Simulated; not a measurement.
# Ti2Al2, PBE: a self-consistent calculation at fixed positions

Program: an electronic-structure code (development build), plane waves with its own PAW datasets. The cell is a crystal's, with a point defect. It was generated, and needn't be a real material.

## Input

Lengths are in Å, energies in eV and positions fractional. Keys for the starting density, mixing and convergence are left out.

```yaml
crystal:
  lattice:
    - [3.995685, 0.028869, 0.027434]
    - [0.028869, 3.879495, -0.097205]
    - [0.027753, -0.098335, 4.171547]
  atoms:
    - { symbol: Ti, position: [0.023654, 0.458038, 0.46037] }
    - { symbol: Al, position: [0.521513, 0.975202, 0.489665] }
    - { symbol: Ti, position: [0.927493, 0.969947, 0.995035] }
    - { symbol: Al, position: [0.498007, 0.503187, 0.034264] }
kpoints:
  mp_grid: { grid: [5, 5, 4], shift: [0.0, 0.5, 0.0] }
magnetization:
  spin_polarized: false
scf:
  occupations: { method: fermi_dirac }
  lower_state_search: "off"
hamiltonian:
  pseudopotentials: { kind: paw }
  xc: pbe
basis:
  ecutwfc: 420
```

## Result

- Free energy: -6074.9771 eV per cell, -1518.7443 eV per atom (its zero depends on the PAW datasets)
- Energy extrapolated to zero smearing: -6074.9166 eV per cell
- Valence electrons: 30
- k-points at the start of the run: 51
- Spin: not polarised

Electrons near each atom are the smooth valence density's integral over a sphere (radii in Å: Ti 1.40, Al 1.40). The spheres may overlap, only waves up to 11 Å⁻¹ are summed, and the values aren't ionic charges.

| Atom | Electrons |
|---|---|
| Ti 1 | 11.00 |
| Al 2 | 2.36 |
| Ti 3 | 11.05 |
| Al 4 | 2.39 |

Long-wave Fourier components of the smooth valence density, as its integral over the cell times exp(-iG·r), in electrons:

| h k l | d, Å | Re | Im |
|---|---|---|---|
| 0 0 1 | 4.168 | 0.27 | -2.40 |
| 1 0 0 | 3.995 | 14.3 | 2.82 |
| 0 1 0 | 3.876 | 0.14 | -0.41 |
| 0 1 -1 | 2.910 | 13.2 | 1.07 |
| 1 0 1 | 2.904 | -0.78 | 2.65 |
| 1 0 -1 | 2.864 | -0.07 | 5.45 |
| 1 1 0 | 2.803 | -1.35 | 3.32 |
| 0 1 1 | 2.772 | 11.8 | 4.85 |
| 1 -1 0 | 2.761 | 0.34 | 4.63 |
| 1 1 -1 | 2.354 | 10.6 | 2.56 |
| 1 -1 1 | 2.350 | 11.4 | 0.75 |
| 1 1 1 | 2.299 | 9.67 | 5.52 |
| 1 -1 -1 | 2.256 | 9.67 | -2.10 |
| 0 0 2 | 2.084 | 9.21 | 2.72 |

This state isn't known to be the ground state.
